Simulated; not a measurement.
# PdCoO2, a composed functional: a self-consistent calculation at fixed positions

Program: an electronic-structure code (development build), plane waves with its own PAW datasets. The cell is strained, with displaced atoms. It was generated, and needn't be a real material.

## Input

Lengths are in Å, energies in eV and positions fractional. Keys for the starting density, mixing and convergence are left out.

```yaml
crystal:
  lattice:
    - [1.429549, 2.494751, 0.024036]
    - [-1.397844, 2.476446, 0.01887]
    - [0.000253, -1.605171, 5.983838]
  atoms:
    - { symbol: Pd, position: [0.991468, 0.01878, 0.013667] }
    - { symbol: Co, position: [0.51007, 0.482138, 0.494453] }
    - { symbol: O, position: [0.16269, 0.099452, 0.339058] }
    - { symbol: O, position: [0.895528, 0.896076, 0.668717] }
kpoints:
  mp_grid: { grid: [5, 5, 2], shift: [0, 0, 0] }
magnetization:
  spin_polarized: false
scf:
  occupations: { method: gaussian, width: 0.0673 }
hamiltonian:
  pseudopotentials: { kind: paw }
  xc: { exchange: pbesol, correlation: pbesol, exx: { coeff: 0.09 } }
basis:
  ecutwfc: 420
```

## Result

The hybrid ran on the mesh above. Its free energy and density were then corrected to a 7×7×3 mesh, by adding the change that a PBEsol run showed between the two meshes.

- Free energy: -13131.0490 eV per cell, -3282.7623 eV per atom (its zero depends on the PAW datasets)
- Valence electrons: 47
- k-points at the start of the run: 26
- Spin: not polarised

Electrons near each atom are the smooth valence density's integral over a sphere (radii in Å: Pd 1.40, Co 1.39, O 0.95). The spheres may overlap, only waves up to 11 Å⁻¹ are summed, and the values aren't ionic charges.

| Atom | Electrons |
|---|---|
| Pd 1 | 17.40 |
| Co 2 | 17.88 |
| O 3 | 5.76 |
| O 4 | 5.67 |

Long-wave Fourier components of the smooth valence density, as its integral over the cell times exp(-iG·r), in electrons:

| h k l | d, Å | Re | Im |
|---|---|---|---|
| 0 0 1 | 5.997 | -5.25 | -1.75 |
| 0 0 2 | 2.999 | 19.7 | -0.94 |
| 1 1 -1 | 2.456 | 4.42 | -0.82 |
| 1 0 0 | 2.452 | 3.35 | 0.29 |
| 0 1 0 | 2.424 | 4.31 | -2.27 |
| 1 1 0 | 2.406 | 21.0 | -0.19 |
| 1 0 -1 | 2.376 | 22.1 | -0.13 |
| 0 1 -1 | 2.355 | 20.6 | 0.58 |
| 1 0 1 | 2.176 | 12.2 | 0.78 |
| 1 1 -2 | 2.159 | 12.4 | 1.41 |
| 0 1 1 | 2.152 | 12.0 | -0.10 |
| 1 1 1 | 2.062 | -7.58 | -0.92 |
| 1 0 -2 | 2.026 | -8.03 | 3.77 |
| 0 1 -2 | 2.017 | -7.56 | -0.34 |

This state isn't known to be the ground state.
